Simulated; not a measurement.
# Ag8Te4, PBE with spin-orbit coupling: a self-consistent calculation at fixed positions

Program: an electronic-structure code (development build), plane waves with its own PAW datasets. The cell is a known structure type with other elements put in, at an estimated volume. It was generated, and needn't be a real material.

## Input

Lengths are in Å, energies in eV and positions fractional. Keys for the starting density, mixing and convergence are left out.

```yaml
crystal:
  lattice:
    - [4.476144, 0.0, 0.0]
    - [0.0, 7.298678, 0.0]
    - [0.0, 0.0, 8.025449]
  atoms:
    - { symbol: Ag, position: [0.8537, 0.11503, 0.451] }
    - { symbol: Ag, position: [0.6463, 0.88497, 0.951] }
    - { symbol: Ag, position: [0.3537, 0.38497, 0.549] }
    - { symbol: Ag, position: [0.1463, 0.61503, 0.049] }
    - { symbol: Ag, position: [0.4745, 0.77441, 0.36152] }
    - { symbol: Ag, position: [0.0255, 0.22559, 0.86152] }
    - { symbol: Ag, position: [0.9745, 0.72559, 0.63848] }
    - { symbol: Ag, position: [0.5255, 0.27441, 0.13848] }
    - { symbol: Te, position: [0.1124, 0.99787, 0.15274] }
    - { symbol: Te, position: [0.3876, 0.00213, 0.65274] }
    - { symbol: Te, position: [0.6124, 0.50213, 0.84726] }
    - { symbol: Te, position: [0.8876, 0.49787, 0.34726] }
kpoints:
  mp_grid: { grid: [4, 3, 3], shift: [0.0, 0.5, 0.0] }
magnetization:
  noncollinear: true
  spin_orbit: true
scf:
  occupations: { method: fermi_dirac }
hamiltonian:
  pseudopotentials: { kind: paw_fr }
  xc: pbe
basis:
  ecutwfc: 420
```

## Result

- Free energy: -88673.8926 eV per cell, -7389.4910 eV per atom (its zero depends on the PAW datasets)
- Energy extrapolated to zero smearing: -88673.8865 eV per cell
- Valence electrons: 216
- k-points at the start of the run: 12
- Spin: spinor wavefunctions, with every site's spin moment under 0.01 μB

Electrons near each atom are the smooth valence density's integral over a sphere (radii in Å: Ag 1.40, Te 1.40). The spheres may overlap, only waves up to 11 Å⁻¹ are summed, and the values aren't ionic charges.

| Atom | Electrons |
|---|---|
| Ag 1 | 18.05 |
| Ag 2 | 18.05 |
| Ag 3 | 18.05 |
| Ag 4 | 18.05 |
| Ag 5 | 18.02 |
| Ag 6 | 18.02 |
| Ag 7 | 18.02 |
| Ag 8 | 18.02 |
| Te 9 | 14.19 |
| Te 10 | 14.19 |
| Te 11 | 14.19 |
| Te 12 | 14.19 |

Long-wave Fourier components of the smooth valence density, as the integral over the cell of the density times exp(-iG·r), in electrons:

| h k l | d, Å | Re | Im |
|---|---|---|---|
| 0 1 1 | 5.400 | 0.00 | -0.06 |
| 0 1 -1 | 5.400 | 0.00 | -0.06 |
| 0 0 2 | 4.013 | 22.8 | 0.00 |
| 1 0 1 | 3.909 | 0.00 | 5.26 |
| 1 0 -1 | 3.909 | 0.00 | -5.26 |
| 1 1 0 | 3.816 | 0.00 | 4.22 |
| 1 -1 0 | 3.816 | 0.00 | 4.22 |
| 0 2 0 | 3.649 | -3.59 | 0.00 |
| 0 1 2 | 3.516 | 0.00 | -7.29 |
| 0 1 -2 | 3.516 | 0.00 | 7.29 |
| 1 1 1 | 3.446 | -0.28 | -15.7 |
| 1 1 -1 | 3.446 | -0.28 | 15.7 |
| 1 -1 1 | 3.446 | -0.28 | 15.7 |
| 1 -1 -1 | 3.446 | -0.28 | -15.7 |

This state isn't known to be the ground state.
